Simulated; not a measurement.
# PdY, r2SCAN: a self-consistent calculation at fixed positions

Program: an electronic-structure code (development build), plane waves with its own PAW datasets. The cell is a known structure type with other elements put in, then strained and with its atoms displaced. It was generated, and needn't be a real material.

## Input

Lengths are in Å, energies in eV and positions fractional. Keys for the starting density, mixing and convergence are left out.

```yaml
crystal:
  lattice:
    - [3.592826, -0.025483, 0.010259]
    - [-0.025483, 3.591954, -0.003541]
    - [0.010259, -0.003541, 3.597838]
  atoms:
    - { symbol: Pd, position: [0.525542, 0.496902, 0.353018] }
    - { symbol: "Y", position: [0.969609, 0.984033, 0.96556] }
kpoints:
  mp_grid: { grid: [5, 5, 5], shift: [0.0, 0.5, 0.0] }
magnetization:
  spin_polarized: false
scf:
  occupations: { method: cold, width: 0.0275 }
  lower_state_search: "off"
hamiltonian:
  pseudopotentials: { kind: paw }
  xc: r2scan
basis:
  ecutwfc: 500
```

## Result

- Free energy: -10846.9382 eV per cell, -5423.4691 eV per atom (its zero depends on the PAW datasets)
- Energy extrapolated to zero smearing: -10846.9382 eV per cell
- Valence electrons: 29
- k-points at the start of the run: 63
- Spin: not polarised

Electrons near each atom are the smooth valence density's integral over a sphere (radii in Å: Pd 1.40, Y 1.40). The spheres may overlap, only waves up to 11 Å⁻¹ are summed, and the values aren't ionic charges.

| Atom | Electrons |
|---|---|
| Pd 1 | 17.32 |
| Y 2 | 8.84 |

Long-wave Fourier components of the smooth valence density, as its integral over the cell times exp(-iG·r), in electrons:

| h k l | d, Å | Re | Im |
|---|---|---|---|
| 0 0 1 | 3.598 | -1.85 | -9.29 |
| 1 0 0 | 3.592 | -6.97 | 3.34 |
| 0 1 0 | 3.592 | -7.03 | 0.38 |
| 1 -1 0 | 2.558 | 14.1 | -1.42 |
| 1 0 1 | 2.549 | 11.2 | 8.63 |
| 0 1 -1 | 2.544 | 10.4 | -8.36 |
| 0 1 1 | 2.539 | 9.87 | 9.41 |
| 1 0 -1 | 2.535 | 8.84 | -8.92 |
| 1 1 0 | 2.522 | 13.8 | -0.21 |
| 1 -1 1 | 2.090 | -2.73 | -4.33 |
| 1 -1 -1 | 2.080 | -0.37 | 6.51 |
| 1 1 1 | 2.068 | -2.75 | -3.91 |
| 1 1 -1 | 2.063 | -0.61 | 6.90 |
| 0 0 2 | 1.799 | 0.28 | 6.89 |

This state isn't known to be the ground state.
